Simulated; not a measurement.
# HoSi2Au2, PBE: a self-consistent calculation at fixed positions

Program: an electronic-structure code (development build), plane waves with its own PAW datasets. The cell is a known structure type with other elements put in, then strained and with its atoms displaced. It was generated, and needn't be a real material.

## Input

Lengths are in Å, energies in eV and positions fractional. Keys for the starting density, mixing and convergence are left out.

```yaml
crystal:
  lattice:
    - [0.009333, 4.078921, 0.019303]
    - [4.094793, 0.009333, 0.018505]
    - [2.029898, 2.021005, -4.909619]
  atoms:
    - { symbol: Ho, position: [0.98439, 0.002693, 0.990803] }
    - { symbol: Si, position: [0.380384, 0.38869, 0.222886] }
    - { symbol: Si, position: [0.61603, 0.605659, 0.776536] }
    - { symbol: Au, position: [0.761178, 0.252225, 0.48826] }
    - { symbol: Au, position: [0.248343, 0.751863, 0.497468] }
kpoints:
  mp_grid: { grid: [5, 5, 4], shift: [0.5, 0.0, 0.0] }
magnetization:
  spin_polarized: false
scf:
  occupations: { method: fermi_dirac }
  lower_state_search: "off"
hamiltonian:
  pseudopotentials: { kind: paw }
  xc: pbe
basis:
  ecutwfc: 420
```

## Result

- Free energy: -38889.4140 eV per cell, -7777.8828 eV per atom (its zero depends on the PAW datasets)
- Energy extrapolated to zero smearing: -38889.0751 eV per cell
- Valence electrons: 67
- k-points at the start of the run: 51
- Spin: not polarised

Electrons near each atom are the smooth valence density's integral over a sphere (radii in Å: Ho 1.40, Si 1.40, Au 1.40). The spheres may overlap, only waves up to 11 Å⁻¹ are summed, and the values aren't ionic charges.

| Atom | Electrons |
|---|---|
| Ho 1 | 19.03 |
| Si 2 | 4.02 |
| Si 3 | 3.94 |
| Au 4 | 18.26 |
| Au 5 | 18.25 |

Long-wave Fourier components of the smooth valence density, as its integral over the cell times exp(-iG·r), in electrons:

| h k l | d, Å | Re | Im |
|---|---|---|---|
| 0 0 1 | 4.928 | -13.0 | -0.40 |
| 0 1 0 | 3.793 | 12.7 | -0.32 |
| 1 0 0 | 3.781 | 13.9 | 1.48 |
| 0 1 1 | 3.769 | 12.0 | 0.56 |
| 1 0 1 | 3.756 | 12.2 | 2.39 |
| 1 1 1 | 2.896 | -7.60 | 1.86 |
| 1 -1 0 | 2.883 | -7.53 | 1.89 |
| 0 1 -1 | 2.574 | 13.2 | -0.93 |
| 1 0 -1 | 2.571 | 11.3 | 0.60 |
| 0 1 2 | 2.551 | 13.6 | 1.28 |
| 1 0 2 | 2.547 | 11.8 | 2.53 |
| 1 1 0 | 2.511 | 31.4 | 0.13 |
| 1 -1 -1 | 2.489 | 31.0 | -0.52 |
| 1 -1 1 | 2.488 | 31.1 | 2.54 |

This state isn't known to be the ground state.
